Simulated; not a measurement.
# Si2LuIr2, LDA with spin-orbit coupling: a self-consistent calculation at fixed positions

Program: an electronic-structure code (development build), plane waves with its own PAW datasets. The cell is a known structure type with other elements put in, then strained and with its atoms displaced. It was generated, and needn't be a real material.

## Input

Lengths are in Å, energies in eV and positions fractional. Keys for the starting density, mixing and convergence are left out.

```yaml
crystal:
  lattice:
    - [-0.027025, 4.02566, 0.013137]
    - [3.992312, -0.027025, 0.001356]
    - [1.980998, 1.983376, -4.874547]
  atoms:
    - { symbol: Si, position: [0.367479, 0.358884, 0.282183] }
    - { symbol: Si, position: [0.612251, 0.659844, 0.761333] }
    - { symbol: Lu, position: [0.992747, 0.989546, 0.98788] }
    - { symbol: Ir, position: [0.70703, 0.224973, 0.495384] }
    - { symbol: Ir, position: [0.257668, 0.710045, 0.500239] }
kpoints:
  mp_grid: { grid: [5, 5, 4], shift: [0.0, 0.5, 0.0] }
magnetization:
  noncollinear: true
  spin_orbit: true
scf:
  occupations: { method: fermi_dirac, width: 0.0778 }
hamiltonian:
  pseudopotentials: { kind: paw_fr }
  xc: lda
basis:
  ecutwfc: 420
```

## Result

- Free energy: -39118.1036 eV per cell, -7823.6207 eV per atom (its zero depends on the PAW datasets)
- Energy extrapolated to zero smearing: -39118.0849 eV per cell
- Valence electrons: 67
- k-points at the start of the run: 51
- Spin: spinor wavefunctions, with every site's spin moment under 0.01 μB

Electrons near each atom are the smooth valence density's integral over a sphere (radii in Å: Si 1.40, Lu 1.40, Ir 1.40). The spheres may overlap, only waves up to 11 Å⁻¹ are summed, and the values aren't ionic charges.

| Atom | Electrons |
|---|---|
| Si 1 | 4.90 |
| Si 2 | 4.25 |
| Lu 3 | 22.90 |
| Ir 4 | 16.64 |
| Ir 5 | 16.55 |

Long-wave Fourier components of the smooth valence density, as its integral over the cell times exp(-iG·r), in electrons:

| h k l | d, Å | Re | Im |
|---|---|---|---|
| 0 0 1 | 4.882 | -6.67 | 1.26 |
| 1 0 0 | 3.730 | 12.8 | 0.29 |
| 1 0 1 | 3.713 | 20.9 | 3.03 |
| 0 1 0 | 3.696 | 15.9 | 1.15 |
| 0 1 1 | 3.694 | 17.0 | 3.42 |
| 1 -1 0 | 2.854 | -0.04 | 1.67 |
| 1 1 1 | 2.816 | 0.44 | -3.30 |
| 1 0 -1 | 2.539 | 18.7 | -0.08 |
| 0 1 -1 | 2.523 | 17.3 | 0.09 |
| 1 0 2 | 2.523 | 12.9 | 2.36 |
| 0 1 2 | 2.522 | 15.4 | 2.94 |
| 1 -1 -1 | 2.468 | 30.6 | -3.10 |
| 1 -1 1 | 2.459 | 30.0 | -0.42 |
| 1 1 0 | 2.444 | 29.4 | 6.57 |

This state isn't known to be the ground state.
